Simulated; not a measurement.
# F6Co2, r2SCAN: a self-consistent calculation at fixed positions

Program: an electronic-structure code (development build), plane waves with its own PAW datasets. The cell is a known structure type with other elements put in, then strained and with its atoms displaced. It was generated, and needn't be a real material. It carries a charge of +2 e.

## Input

Lengths are in Å, energies in eV and positions fractional. Keys for the starting density, mixing and convergence are left out.

```yaml
crystal:
  lattice:
    - [2.222342, -1.560017, -3.928805]
    - [0.021416, 2.670736, -3.912836]
    - [3.062161, 1.570897, 3.907885]
  atoms:
    - { symbol: F, position: [0.91542, 0.582839, 0.744707] }
    - { symbol: F, position: [0.262415, 0.904039, 0.752815] }
    - { symbol: F, position: [0.562456, 0.275201, 0.746779] }
    - { symbol: F, position: [0.079646, 0.41233, 0.235051] }
    - { symbol: F, position: [0.733765, 0.087473, 0.246461] }
    - { symbol: F, position: [0.427721, 0.746107, 0.257152] }
    - { symbol: Co, position: [0.992484, 0.003991, 0.998421] }
    - { symbol: Co, position: [0.510093, 0.493184, 0.5039] }
kpoints:
  mp_grid: { grid: [5, 5, 4], shift: [0.0, 0.0, 0.5] }
magnetization:
  spin_polarized: false
scf:
  occupations: { method: gaussian, width: 0.1033 }
  lower_state_search: "off"
hamiltonian:
  pseudopotentials: { kind: paw }
  xc: r2scan
total_charge: 2
basis:
  ecutwfc: 500
```

## Result

- Free energy: -15126.0418 eV per cell, -1890.7552 eV per atom (its zero depends on the PAW datasets)
- Energy extrapolated to zero smearing: -15125.9988 eV per cell
- Valence electrons: 74
- k-points at the start of the run: 50
- Spin: not polarised

Electrons near each atom are the smooth valence density's integral over a sphere (radii in Å: F 0.96, Co 1.39). The spheres may overlap, only waves up to 11 Å⁻¹ are summed, and the values aren't ionic charges.

| Atom | Electrons |
|---|---|
| F 1 | 6.53 |
| F 2 | 6.53 |
| F 3 | 6.54 |
| F 4 | 6.52 |
| F 5 | 6.54 |
| F 6 | 6.51 |
| Co 7 | 16.44 |
| Co 8 | 16.92 |

Long-wave Fourier components of the smooth valence density, as the integral over the cell of the density times exp(-iG·r), in electrons:

| h k l | d, Å | Re | Im |
|---|---|---|---|
| 0 0 1 | 4.467 | 0.21 | 0.51 |
| 1 0 0 | 3.973 | -1.56 | 1.30 |
| 0 1 0 | 3.931 | -1.34 | -0.73 |
| 1 1 -1 | 3.917 | -0.37 | -0.51 |
| 1 1 0 | 3.530 | 25.5 | -0.36 |
| 1 0 -1 | 3.502 | 25.4 | -0.21 |
| 0 1 -1 | 3.501 | 26.5 | 0.93 |
| 1 0 1 | 2.623 | 24.1 | -0.66 |
| 0 1 1 | 2.599 | 21.8 | -1.31 |
| 1 1 -2 | 2.579 | 21.9 | -0.69 |
| 2 1 -1 | 2.388 | 7.93 | -0.13 |
| 1 -1 0 | 2.384 | 8.17 | -0.59 |
| 1 2 -1 | 2.369 | 7.07 | 0.67 |
| 1 1 1 | 2.261 | -0.37 | 1.45 |

This state isn't known to be the ground state. Spin polarisation was switched off, and a magnetic state may lie much lower.
